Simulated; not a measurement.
# Si2K6, PBE: a self-consistent calculation at fixed positions

Program: an electronic-structure code (development build), plane waves with its own PAW datasets. The cell is a known structure type with other elements put in, at an estimated volume. It was generated, and needn't be a real material.

## Input

Lengths are in Å, energies in eV and positions fractional. Keys for the starting density, mixing and convergence are left out.

```yaml
crystal:
  lattice:
    - [7.157965, 0.0, 0.0]
    - [-3.578983, 6.198983, 0.0]
    - [-3.578983, 2.066328, 6.3406]
  atoms:
    - { symbol: Si, position: [0.0, 0.0, 0.0] }
    - { symbol: Si, position: [0.5, 0.5, 0.5] }
    - { symbol: K, position: [0.8584, 0.75, 0.75] }
    - { symbol: K, position: [0.25, 0.3584, 0.75] }
    - { symbol: K, position: [0.6416, 0.1416, 0.75] }
    - { symbol: K, position: [0.1416, 0.25, 0.25] }
    - { symbol: K, position: [0.75, 0.6416, 0.25] }
    - { symbol: K, position: [0.3584, 0.8584, 0.25] }
kpoints:
  mp_grid: { grid: [3, 3, 3], shift: [0.0, 0.0, 0.0] }
magnetization:
  spin_polarized: false
scf:
  occupations: { method: gaussian, width: 0.0185 }
  lower_state_search: "off"
hamiltonian:
  pseudopotentials: { kind: paw }
  xc: pbe
basis:
  ecutwfc: 420
```

## Result

- Free energy: -10490.1468 eV per cell, -1311.2684 eV per atom (its zero depends on the PAW datasets)
- Energy extrapolated to zero smearing: -10490.1462 eV per cell
- Valence electrons: 62
- k-points at the start of the run: 6
- Spin: not polarised

Electrons near each atom are the smooth valence density's integral over a sphere (radii in Å: Si 1.40, K 1.40). The spheres may overlap, only waves up to 11 Å⁻¹ are summed, and the values aren't ionic charges.

| Atom | Electrons |
|---|---|
| Si 1 | 3.32 |
| Si 2 | 3.32 |
| K 3 | 8.00 |
| K 4 | 8.00 |
| K 5 | 8.00 |
| K 6 | 8.00 |
| K 7 | 8.00 |
| K 8 | 8.00 |

Long-wave Fourier components of the smooth valence density, as its integral over the cell times exp(-iG·r), in electrons:

| h k l | d, Å | Re | Im |
|---|---|---|---|
| 0 1 1 | 5.193 | 13.8 | 0.00 |
| 1 0 -1 | 5.193 | 13.8 | 0.00 |
| 1 -1 0 | 5.193 | 13.8 | 0.00 |
| 0 1 -1 | 3.773 | -2.67 | 0.00 |
| 1 0 1 | 3.773 | -2.67 | 0.00 |
| 1 -1 -2 | 3.773 | -2.67 | 0.00 |
| 1 1 0 | 3.579 | -12.1 | 0.00 |
| 2 -1 -1 | 3.579 | -12.1 | 0.00 |
| 1 -2 -1 | 3.579 | -12.1 | 0.00 |
| 0 0 2 | 3.170 | -29.3 | 0.00 |
| 1 1 -1 | 3.117 | 23.4 | 0.00 |
| 1 1 1 | 3.117 | -23.4 | 0.00 |
| 1 -2 0 | 3.117 | -23.4 | 0.00 |
| 1 -2 -2 | 3.117 | 23.4 | 0.00 |

This state isn't known to be the ground state.
